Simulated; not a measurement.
# Co8P4, revPBE: a self-consistent calculation at fixed positions

Program: an electronic-structure code (development build), plane waves with its own PAW datasets. The cell is disordered. It was generated, and needn't be a real material.

## Input

Lengths are in Å, energies in eV and positions fractional. Keys for the starting density, mixing and convergence are left out.

```yaml
crystal:
  lattice:
    - [4.474116, 0.430902, -0.46836]
    - [0.432739, 4.999087, 0.129793]
    - [-0.202736, 0.205156, 6.023065]
  atoms:
    - { symbol: Co, position: [0.040314, 0.544367, 0.540208], spin: 3.0 }
    - { symbol: Co, position: [0.459718, 0.12534, 0.285225], spin: 3.0 }
    - { symbol: Co, position: [0.945011, 0.213379, 0.298303], spin: 3.0 }
    - { symbol: Co, position: [0.800501, 0.975366, 0.61153], spin: 3.0 }
    - { symbol: P, position: [0.298332, 0.968508, 0.609225], spin: 0.0 }
    - { symbol: P, position: [0.492909, 0.014942, 0.938171], spin: 0.0 }
    - { symbol: P, position: [0.214955, 0.55291, 0.214272], spin: 0.0 }
    - { symbol: P, position: [0.539982, 0.487987, 0.504578], spin: 0.0 }
    - { symbol: Co, position: [0.997036, 0.920233, 0.992153], spin: 3.0 }
    - { symbol: Co, position: [0.475645, 0.594601, 0.848837], spin: 3.0 }
    - { symbol: Co, position: [0.09363, 0.351651, 0.906844], spin: 3.0 }
    - { symbol: Co, position: [0.70147, 0.664151, 0.206873], spin: 3.0 }
kpoints:
  mp_grid: { grid: [4, 4, 3], shift: [0.0, 0.5, 0.0] }
magnetization:
  spin_polarized: true
scf:
  occupations: { method: fermi_dirac, width: 0.0657 }
hamiltonian:
  pseudopotentials: { kind: paw }
  xc: revpbe
basis:
  ecutwfc: 420
```

## Result

- Free energy: -44067.2730 eV per cell, -3672.2728 eV per atom (its zero depends on the PAW datasets)
- Energy extrapolated to zero smearing: -44067.1770 eV per cell
- Valence electrons: 156
- k-points at the start of the run: 24
- Spin: collinear
- Total spin moment of the cell: about 5.8 μB

Electrons near each atom are the smooth valence density's integral over a sphere (radii in Å: Co 1.39, P 1.39). The spheres may overlap, only waves up to 11 Å⁻¹ are summed, and the values aren't ionic charges. The spin moments are the program's own, from other spheres that don't overlap.

| Atom | Electrons | Spin moment, μB |
|---|---|---|
| Co 1 | 17.42 | 0.60 |
| Co 2 | 17.52 | 0.54 |
| Co 3 | 17.21 | 1.27 |
| Co 4 | 17.15 | 1.06 |
| P 5 | 5.29 | -0.01 |
| P 6 | 5.57 | -0.01 |
| P 7 | 5.69 | -0.02 |
| P 8 | 5.40 | 0.00 |
| Co 9 | 17.25 | 0.65 |
| Co 10 | 17.26 | 0.45 |
| Co 11 | 17.12 | 0.95 |
| Co 12 | 17.49 | 0.41 |

Long-wave Fourier components of the smooth valence density, as its integral over the cell times exp(-iG·r), in electrons:

| h k l | d, Å | Re | Im |
|---|---|---|---|
| 0 0 1 | 5.955 | 4.35 | -8.89 |
| 0 1 0 | 4.923 | -1.42 | -1.15 |
| 1 0 0 | 4.399 | 20.0 | 10.1 |
| 0 1 1 | 3.958 | -14.9 | -2.80 |
| 1 0 -1 | 3.815 | -13.5 | -15.3 |
| 0 1 -1 | 3.649 | 11.6 | 14.4 |
| 1 1 0 | 3.636 | -11.7 | 1.81 |
| 1 0 1 | 3.315 | 8.84 | -5.51 |
| 1 1 -1 | 3.189 | 25.1 | -28.4 |
| 1 1 1 | 3.024 | -1.77 | -1.68 |
| 1 -1 0 | 3.012 | 15.6 | 24.2 |
| 0 0 2 | 2.978 | -4.29 | 11.0 |
| 1 -1 -1 | 2.868 | 45.3 | -2.78 |
| 1 0 -2 | 2.653 | 11.3 | -4.13 |

This state isn't known to be the ground state.
